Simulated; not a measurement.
# InPd2Dy, a composed functional: a self-consistent calculation at fixed positions

Program: an electronic-structure code (development build), plane waves with its own PAW datasets. The cell is a known structure type with other elements put in, at an estimated volume. It was generated, and needn't be a real material.

## Input

Lengths are in Å, energies in eV and positions fractional. Keys for the starting density, mixing and convergence are left out.

```yaml
crystal:
  lattice:
    - [0.0, 3.304954, 3.304954]
    - [3.304954, 0.0, 3.304954]
    - [3.304954, 3.304954, 0.0]
  atoms:
    - { symbol: In, position: [0.5, 0.5, 0.5] }
    - { symbol: Pd, position: [0.25, 0.25, 0.25] }
    - { symbol: Pd, position: [0.75, 0.75, 0.75] }
    - { symbol: Dy, position: [0.0, 0.0, 0.0] }
kpoints:
  mp_grid: { grid: [5, 5, 5], shift: [0.0, 0.0, 0.0] }
magnetization:
  spin_polarized: false
scf:
  occupations: { method: fermi_dirac }
  lower_state_search: "off"
hamiltonian:
  pseudopotentials: { kind: paw }
  xc:
    exchange: { pbe: { weight: 1.0, kappa: 0.73, mu: 0.1142 } }
    correlation: lyp
basis:
  ecutwfc: 420
```

## Result

- Free energy: -29739.0499 eV per cell, -7434.7625 eV per atom (its zero depends on the PAW datasets)
- Energy extrapolated to zero smearing: -29738.6496 eV per cell
- Valence electrons: 69
- k-points at the start of the run: 10
- Spin: not polarised

Electrons near each atom are the smooth valence density's integral over a sphere (radii in Å: In 1.40, Pd 1.40, Dy 1.40). The spheres may overlap, only waves up to 11 Å⁻¹ are summed, and the values aren't ionic charges.

| Atom | Electrons |
|---|---|
| In 1 | 11.63 |
| Pd 2 | 17.38 |
| Pd 3 | 17.38 |
| Dy 4 | 18.12 |

Long-wave Fourier components of the smooth valence density, as the integral over the cell of the density times exp(-iG·r), in electrons:

| h k l | d, Å | Re | Im |
|---|---|---|---|
| 0 1 0 | 3.816 | 5.63 | 0.00 |
| 1 0 0 | 3.816 | 5.63 | 0.00 |
| 0 0 1 | 3.816 | 5.63 | 0.00 |
| 1 1 1 | 3.816 | 5.63 | 0.00 |
| 0 1 1 | 3.305 | -3.35 | 0.00 |
| 1 0 1 | 3.305 | -3.35 | 0.00 |
| 1 1 0 | 3.305 | -3.35 | 0.00 |
| 0 1 -1 | 2.337 | 34.3 | 0.00 |
| 1 0 -1 | 2.337 | 34.3 | 0.00 |
| 1 -1 0 | 2.337 | 34.3 | 0.00 |
| 1 1 2 | 2.337 | 34.3 | 0.00 |
| 1 2 1 | 2.337 | 34.3 | 0.00 |
| 2 1 1 | 2.337 | 34.3 | 0.00 |
| 0 1 2 | 1.993 | 3.91 | 0.00 |

This state isn't known to be the ground state. Spin polarisation was switched off, and a magnetic state may lie much lower.
